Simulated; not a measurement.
# Ti2O4, r2SCAN with spin-orbit coupling: a self-consistent calculation at fixed positions

Program: an electronic-structure code (development build), plane waves with its own PAW datasets. The cell is strained, with displaced atoms. It was generated, and needn't be a real material.

## Input

Lengths are in Å, energies in eV and positions fractional. Keys for the starting density, mixing and convergence are left out.

```yaml
crystal:
  lattice:
    - [-1.85597775, 1.8413646, 4.74948572]
    - [1.85968008, -1.88131698, 4.76683743]
    - [1.85791852, 1.88325775, -4.76536585]
  atoms:
    - { symbol: Ti, position: [0.99770856, 0.00351678, 0.00757951], spin: 1, spin_axis: [0.34088, 0.34552, -0.87431] }
    - { symbol: Ti, position: [0.75723386, 0.25287998, 0.50795891], spin: 1, spin_axis: [0.34088, 0.34552, -0.87431] }
    - { symbol: O, position: [0.17969559, 0.18171476, 0.00246619] }
    - { symbol: O, position: [0.93293711, 0.42984849, 0.50900167] }
    - { symbol: O, position: [0.5766315, 0.07272372, 0.50323805] }
    - { symbol: O, position: [0.81593092, 0.82712968, 0.99906108] }
kpoints:
  mp_grid: { grid: [5, 5, 7], shift: [0.0, 0.0, 0.0] }
magnetization:
  noncollinear: true
  spin_orbit: true
scf:
  occupations: { method: fermi_dirac }
hamiltonian:
  pseudopotentials: { kind: paw_fr }
  xc: r2scan
basis:
  ecutwfc: 500
```

## Result

- Free energy: -7286.2478 eV per cell, -1214.3746 eV per atom (its zero depends on the PAW datasets)
- Energy extrapolated to zero smearing: -7286.2478 eV per cell
- Valence electrons: 48
- k-points at the start of the run: 175
- Spin: spinor wavefunctions, with every site's spin moment under 0.01 μB

Electrons near each atom are the smooth valence density's integral over a sphere (radii in Å: Ti 1.40, O 0.95). The spheres may overlap, only waves up to 11 Å⁻¹ are summed, and the values aren't ionic charges.

| Atom | Electrons |
|---|---|
| Ti 1 | 13.05 |
| Ti 2 | 13.21 |
| O 3 | 5.93 |
| O 4 | 5.99 |
| O 5 | 5.95 |
| O 6 | 5.99 |

Long-wave Fourier components of the smooth valence density, as its integral over the cell times exp(-iG·r), in electrons:

| h k l | d, Å | Re | Im |
|---|---|---|---|
| 1 1 -1 | 4.758 | -0.21 | 0.54 |
| 0 1 -1 | 3.478 | 12.0 | 12.4 |
| 0 1 0 | 3.464 | 12.0 | -12.5 |
| 1 0 -1 | 3.462 | 12.1 | -11.8 |
| 1 0 0 | 3.458 | 12.4 | 12.3 |
| 0 0 1 | 2.633 | 0.00 | 0.29 |
| 1 -1 0 | 2.630 | -0.01 | 0.94 |
| 1 2 -2 | 2.425 | -1.80 | 2.33 |
| 1 2 -1 | 2.414 | -1.49 | -1.26 |
| 2 1 -2 | 2.412 | -1.50 | -1.14 |
| 2 1 -1 | 2.405 | -1.71 | 1.95 |
| 2 2 -2 | 2.379 | 7.90 | 0.33 |
| 1 1 -2 | 2.309 | 2.47 | 0.56 |
| 0 2 -1 | 2.308 | 2.49 | 0.23 |

This state isn't known to be the ground state.
